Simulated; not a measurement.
# Li4H4Rh, r2SCAN: a self-consistent calculation at fixed positions

Program: an electronic-structure code (development build), plane waves with its own PAW datasets. The cell is strained, with displaced atoms. It was generated, and needn't be a real material.

## Input

Lengths are in Å, energies in eV and positions fractional. Keys for the starting density, mixing and convergence are left out.

```yaml
crystal:
  lattice:
    - [-0.075415, -0.026062, 4.088647]
    - [3.166226, -3.128055, 2.006298]
    - [3.273775, 3.160188, -2.12251]
  atoms:
    - { symbol: Li, position: [0.209001, 0.186981, 0.602534] }
    - { symbol: Li, position: [0.392225, 0.39115, 0.183789] }
    - { symbol: Li, position: [0.791048, 0.816571, 0.38805] }
    - { symbol: Li, position: [0.598814, 0.603772, 0.81318] }
    - { symbol: H, position: [0.296123, 0.777605, 0.359878] }
    - { symbol: H, position: [0.066919, 0.64636, 0.779485] }
    - { symbol: H, position: [0.712345, 0.22698, 0.640907] }
    - { symbol: H, position: [0.933162, 0.357947, 0.221751] }
    - { symbol: Rh, position: [0.000534, 0.989883, 0.995629] }
kpoints:
  mp_grid: { grid: [5, 4, 4], shift: [0.0, 0.5, 0.0] }
magnetization:
  spin_polarized: false
scf:
  occupations: { method: fermi_dirac }
  lower_state_search: "off"
hamiltonian:
  pseudopotentials: { kind: paw }
  xc: r2scan
basis:
  ecutwfc: 500
```

## Result

- Free energy: -7303.1285 eV per cell, -811.4587 eV per atom (its zero depends on the PAW datasets)
- Energy extrapolated to zero smearing: -7303.1022 eV per cell
- Valence electrons: 33
- k-points at the start of the run: 40
- Spin: not polarised

Electrons near each atom are the smooth valence density's integral over a sphere (radii in Å: Li 1.40, H 0.66, Rh 1.40). The spheres may overlap, only waves up to 11 Å⁻¹ are summed, and the values aren't ionic charges.

| Atom | Electrons |
|---|---|
| Li 1 | 2.83 |
| Li 2 | 2.84 |
| Li 3 | 2.83 |
| Li 4 | 2.85 |
| H 5 | 0.66 |
| H 6 | 0.66 |
| H 7 | 0.66 |
| H 8 | 0.65 |
| Rh 9 | 16.24 |

Long-wave Fourier components of the smooth valence density, as its integral over the cell times exp(-iG·r), in electrons:

| h k l | d, Å | Re | Im |
|---|---|---|---|
| 0 0 1 | 4.510 | 11.3 | 0.29 |
| 0 1 0 | 4.466 | 11.2 | 0.82 |
| 1 0 -1 | 3.508 | 10.8 | -0.29 |
| 1 1 -1 | 3.442 | 10.6 | 0.24 |
| 1 0 0 | 3.403 | 10.6 | -0.12 |
| 1 1 0 | 3.394 | 10.6 | 0.73 |
| 0 1 1 | 3.218 | 8.64 | 1.00 |
| 0 1 -1 | 3.131 | 8.48 | 0.56 |
| 1 0 -2 | 2.394 | 12.8 | -0.65 |
| 1 -1 -1 | 2.368 | 6.70 | -0.76 |
| 1 1 -2 | 2.355 | 6.77 | -0.10 |
| 1 -1 0 | 2.317 | 12.4 | -0.48 |
| 1 2 0 | 2.310 | 6.35 | 1.14 |
| 1 1 1 | 2.309 | 12.4 | 1.01 |

This state isn't known to be the ground state.
